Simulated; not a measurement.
# DyAs, a composed functional: a self-consistent calculation at fixed positions

Program: an electronic-structure code (development build), plane waves with its own PAW datasets. The cell is a known structure type with other elements put in, at an estimated volume. It was generated, and needn't be a real material.

## Input

Lengths are in Å, energies in eV and positions fractional. Keys for the starting density, mixing and convergence are left out.

```yaml
crystal:
  lattice:
    - [0.0, 2.918, 2.918]
    - [2.918, 0.0, 2.918]
    - [2.918, 2.918, 0.0]
  atoms:
    - { symbol: Dy, position: [0.0, 0.0, 0.0], spin: 5.0 }
    - { symbol: As, position: [0.5, 0.5, 0.5] }
kpoints:
  mp_grid: { grid: [5, 5, 5], shift: [0, 0, 0] }
magnetization:
  spin_polarized: true
scf:
  occupations: { method: gaussian, width: 0.0694 }
hamiltonian:
  pseudopotentials: { kind: paw }
  xc:
    exchange: pbe
    correlation: pbe
    exx: { coeff: 0.324, omega: 0.119 }
basis:
  ecutwfc: 420
```

## Result

- Free energy: -15468.0273 eV per cell, -7734.0136 eV per atom (its zero depends on the PAW datasets)
- Energy extrapolated to zero smearing: -15468.0269 eV per cell
- Valence electrons: 35
- k-points at the start of the run: 10
- Spin: collinear
- Total spin moment of the cell: about 5.0 μB

Electrons near each atom are the smooth valence density's integral over a sphere (radii in Å: Dy 1.40, As 1.40). The spheres may overlap, only waves up to 11 Å⁻¹ are summed, and the values aren't ionic charges. The spin moments are the program's own, from other spheres that don't overlap.

| Atom | Electrons | Spin moment, μB |
|---|---|---|
| Dy 1 | 17.63 | 5.04 |
| As 2 | 14.31 | -0.07 |

Long-wave Fourier components of the smooth valence density, as its integral over the cell times exp(-iG·r), in electrons:

| h k l | d, Å | Re | Im |
|---|---|---|---|
| 0 0 1 | 3.369 | 2.53 | 0.00 |
| 0 1 0 | 3.369 | 2.52 | 0.00 |
| 1 0 0 | 3.369 | 2.52 | 0.00 |
| 1 1 1 | 3.369 | 2.52 | 0.00 |
| 0 1 1 | 2.918 | 22.1 | 0.00 |
| 1 0 1 | 2.918 | 22.1 | 0.00 |
| 1 1 0 | 2.918 | 22.1 | 0.00 |
| 0 1 -1 | 2.063 | 16.2 | 0.00 |
| 1 0 -1 | 2.063 | 16.2 | 0.00 |
| 1 1 2 | 2.063 | 16.2 | 0.00 |
| 1 2 1 | 2.063 | 16.2 | 0.00 |
| 1 -1 0 | 2.063 | 16.2 | 0.00 |
| 2 1 1 | 2.063 | 16.2 | 0.00 |
| 0 1 2 | 1.760 | 1.08 | 0.00 |

This state isn't known to be the ground state. An open f shell has many self-consistent states, and a run often ends in a higher one.
